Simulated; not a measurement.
# F6V2, PBE with spin-orbit coupling: a self-consistent calculation at fixed positions

Program: an electronic-structure code (development build), plane waves with its own PAW datasets. The cell is a known structure type with other elements put in, at an estimated volume. It was generated, and needn't be a real material.

## Input

Lengths are in Å, energies in eV and positions fractional. Keys for the starting density, mixing and convergence are left out.

```yaml
crystal:
  lattice:
    - [3.894099, 0.0, 0.0]
    - [0.0, 3.894099, 0.0]
    - [0.0, 0.0, 7.788198]
  atoms:
    - { symbol: F, position: [0.5, 0.0, 0.0] }
    - { symbol: F, position: [0.5, 0.0, 0.5] }
    - { symbol: F, position: [0.0, 0.5, 0.0] }
    - { symbol: F, position: [0.0, 0.5, 0.5] }
    - { symbol: F, position: [0.0, 0.0, 0.25] }
    - { symbol: F, position: [0.0, 0.0, 0.75] }
    - { symbol: V, position: [0.0, 0.0, 0.0], spin: 2, spin_axis: [1.0, 0.0, 0.0] }
    - { symbol: V, position: [0.0, 0.0, 0.5], spin: 2, spin_axis: [1.0, 0.0, 0.0] }
kpoints:
  mp_grid: { grid: [5, 5, 3], shift: [0.5, 0.5, 0.0] }
magnetization:
  noncollinear: true
  spin_orbit: true
scf:
  occupations: { method: fermi_dirac }
hamiltonian:
  pseudopotentials: { kind: paw_fr }
  xc: pbe
basis:
  ecutwfc: 420
```

## Result

- Free energy: -10681.6641 eV per cell, -1335.2080 eV per atom (its zero depends on the PAW datasets)
- Energy extrapolated to zero smearing: -10681.5740 eV per cell
- Valence electrons: 68
- k-points at the start of the run: 18
- Spin: spinor wavefunctions
- Total spin moment of the cell: about (4.0, 0.0, 0.0) μB

Electrons near each atom are the smooth valence density's integral over a sphere (radii in Å: F 0.96, V 1.40). The spheres may overlap, only waves up to 11 Å⁻¹ are summed, and the values aren't ionic charges. The spin moments are the program's own, under a smooth weight round each atom that overlaps its neighbours', so an atom can show some of a neighbour's spin and they needn't add up to the total.

| Atom | Electrons | Spin moment (x, y, z), μB |
|---|---|---|
| F 1 | 6.74 | 0.21, 0.00, 0.00 |
| F 2 | 6.74 | 0.21, 0.00, 0.00 |
| F 3 | 6.74 | 0.21, 0.00, 0.00 |
| F 4 | 6.74 | 0.21, 0.00, 0.00 |
| F 5 | 6.74 | 0.21, 0.00, 0.00 |
| F 6 | 6.74 | 0.21, 0.00, 0.00 |
| V 7 | 12.79 | 1.70, 0.00, 0.00 |
| V 8 | 12.79 | 1.70, 0.00, 0.00 |

Long-wave Fourier components of the smooth valence density, as the integral over the cell of the density times exp(-iG·r), in electrons:

| h k l | d, Å | Re | Im |
|---|---|---|---|
| 0 0 2 | 3.894 | 31.1 | 0.00 |
| 0 1 0 | 3.894 | 31.1 | 0.00 |
| 1 0 0 | 3.894 | 31.1 | 0.00 |
| 0 1 2 | 2.753 | 4.97 | 0.00 |
| 0 1 -2 | 2.753 | 4.97 | 0.00 |
| 1 0 2 | 2.753 | 4.97 | 0.00 |
| 1 0 -2 | 2.753 | 4.97 | 0.00 |
| 1 1 0 | 2.753 | 4.97 | 0.00 |
| 1 -1 0 | 2.753 | 4.97 | 0.00 |
| 1 1 2 | 2.248 | -13.8 | 0.00 |
| 1 1 -2 | 2.248 | -13.8 | 0.00 |
| 1 -1 2 | 2.248 | -13.8 | 0.00 |
| 1 -1 -2 | 2.248 | -13.8 | 0.00 |
| 0 0 4 | 1.947 | 34.4 | 0.00 |

This state isn't known to be the ground state.
